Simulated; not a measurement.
# PrSe2Rb, a composed functional +U: a self-consistent calculation at fixed positions

Program: an electronic-structure code (development build), plane waves with its own PAW datasets. The cell is a known structure type with other elements put in, then strained and with its atoms displaced. It was generated, and needn't be a real material.

## Input

Lengths are in Å, energies in eV and positions fractional. Keys for the starting density, mixing and convergence are left out.

```yaml
crystal:
  lattice:
    - [4.227444, -0.03166, 0.027938]
    - [-2.141141, 3.654265, -0.073822]
    - [-2.072345, 1.103674, 7.944535]
  atoms:
    - { symbol: Pr, position: [0.613397, 0.535317, 0.515784] }
    - { symbol: Se, position: [0.194111, 0.746449, 0.709972] }
    - { symbol: Se, position: [0.813148, 0.244531, 0.307794] }
    - { symbol: Rb, position: [0.046801, 0.058999, 0.998617] }
kpoints:
  mp_grid: { grid: [5, 5, 3], shift: [0.0, 0.5, 0.5] }
magnetization:
  spin_polarized: false
scf:
  occupations: { method: cold, width: 0.2575 }
hamiltonian:
  pseudopotentials: { kind: paw }
  xc: { exchange: { slater: 0.28, rpbe: 0.72 }, correlation: vwn5 }
  hubbard:
    projectors: all-electron-ortho-atomic
    sites: [{ species: Pr, l: f, u: 4.18, j: 0.7 }]
basis:
  ecutwfc: 420
```

## Result

- Free energy: -21173.8248 eV per cell, -5293.4562 eV per atom (its zero depends on the PAW datasets)
- Energy extrapolated to zero smearing: -21173.8248 eV per cell
- Valence electrons: 54
- k-points at the start of the run: 38
- Spin: not polarised

Electrons near each atom are the smooth valence density's integral over a sphere (radii in Å: Pr 1.40, Se 1.40, Rb 1.40). The spheres may overlap, only waves up to 11 Å⁻¹ are summed, and the values aren't ionic charges.

| Atom | Electrons |
|---|---|
| Pr 1 | 10.56 |
| Se 2 | 15.36 |
| Se 3 | 15.18 |
| Rb 4 | 7.49 |

Eigenvalues of the Hubbard occupation matrices (for one spin):

- Pr 1 4f: 0.01 0.01 0.01 0.04 0.04 0.06 0.99

Long-wave Fourier components of the smooth valence density, as its integral over the cell times exp(-iG·r), in electrons:

| h k l | d, Å | Re | Im |
|---|---|---|---|
| 0 0 1 | 7.975 | -12.5 | 1.65 |
| 0 0 2 | 3.987 | -7.75 | 0.93 |
| 1 -1 -1 | 3.621 | -3.16 | 3.06 |
| 0 1 0 | 3.613 | -1.92 | -0.29 |
| 1 0 0 | 3.587 | 8.61 | 2.89 |
| 1 -1 0 | 3.543 | -11.4 | -1.75 |
| 1 0 -1 | 3.480 | -13.7 | -6.24 |
| 0 1 1 | 3.449 | -11.9 | -3.26 |
| 0 1 -1 | 3.152 | 31.7 | -0.56 |
| 1 0 1 | 3.097 | 25.5 | -6.80 |
| 1 -1 -2 | 3.096 | 31.8 | -0.09 |
| 1 -1 1 | 2.955 | 13.2 | 1.98 |
| 1 0 -2 | 2.900 | 4.22 | 1.97 |
| 0 1 2 | 2.852 | 11.0 | -0.21 |

This state isn't known to be the ground state.
